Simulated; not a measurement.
# Br2Yb2O2, PBE: a self-consistent calculation at fixed positions

Program: an electronic-structure code (development build), plane waves with its own PAW datasets. The cell is strained, with displaced atoms. It was generated, and needn't be a real material.

## Input

Lengths are in Å, energies in eV and positions fractional. Keys for the starting density, mixing and convergence are left out.

```yaml
crystal:
  lattice:
    - [3.8461, 0.119245, -0.047101]
    - [0.119245, 3.679557, -0.126831]
    - [-0.103406, -0.278446, 8.62761]
  atoms:
    - { symbol: Br, position: [0.04971, 0.442009, 0.678392] }
    - { symbol: Br, position: [0.515191, 0.04412, 0.368794] }
    - { symbol: Yb, position: [0.082054, 0.545723, 0.138775] }
    - { symbol: Yb, position: [0.495435, 0.017792, 0.835652] }
    - { symbol: O, position: [0.019291, 0.001724, 0.996144] }
    - { symbol: O, position: [0.550964, 0.507461, 0.018966] }
kpoints:
  mp_grid: { grid: [5, 5, 2], shift: [0.5, 0.0, 0.0] }
magnetization:
  spin_polarized: false
scf:
  occupations: { method: fermi_dirac }
  lower_state_search: "off"
hamiltonian:
  pseudopotentials: { kind: paw }
  xc: pbe
basis:
  ecutwfc: 420
```

## Result

- Free energy: -34299.6590 eV per cell, -5716.6098 eV per atom (its zero depends on the PAW datasets)
- Energy extrapolated to zero smearing: -34299.4441 eV per cell
- Valence electrons: 74
- k-points at the start of the run: 26
- Spin: not polarised

Electrons near each atom are the smooth valence density's integral over a sphere (radii in Å: Br 1.40, Yb 1.40, O 0.95). The spheres may overlap, only waves up to 11 Å⁻¹ are summed, and the values aren't ionic charges.

| Atom | Electrons |
|---|---|
| Br 1 | 6.18 |
| Br 2 | 6.05 |
| Yb 3 | 22.16 |
| Yb 4 | 22.00 |
| O 5 | 5.65 |
| O 6 | 5.66 |

Long-wave Fourier components of the smooth valence density, as the integral over the cell of the density times exp(-iG·r), in electrons:

| h k l | d, Å | Re | Im |
|---|---|---|---|
| 0 0 1 | 8.611 | 30.7 | 2.54 |
| 0 0 2 | 4.306 | -5.13 | -1.94 |
| 1 0 0 | 3.840 | -2.38 | -9.58 |
| 0 1 0 | 3.668 | 0.78 | 0.81 |
| 1 0 -1 | 3.534 | 6.81 | 15.8 |
| 1 0 1 | 3.480 | -2.71 | -25.1 |
| 0 1 -1 | 3.458 | -8.76 | -19.4 |
| 0 1 1 | 3.298 | 3.20 | 26.2 |
| 1 0 -2 | 2.896 | 12.1 | 34.2 |
| 0 1 -2 | 2.887 | -9.51 | -34.0 |
| 0 0 3 | 2.870 | -16.7 | -10.8 |
| 1 0 2 | 2.836 | -3.66 | -27.9 |
| 1 1 0 | 2.739 | -22.6 | 11.0 |
| 0 1 2 | 2.706 | 2.38 | 33.9 |

This state isn't known to be the ground state.
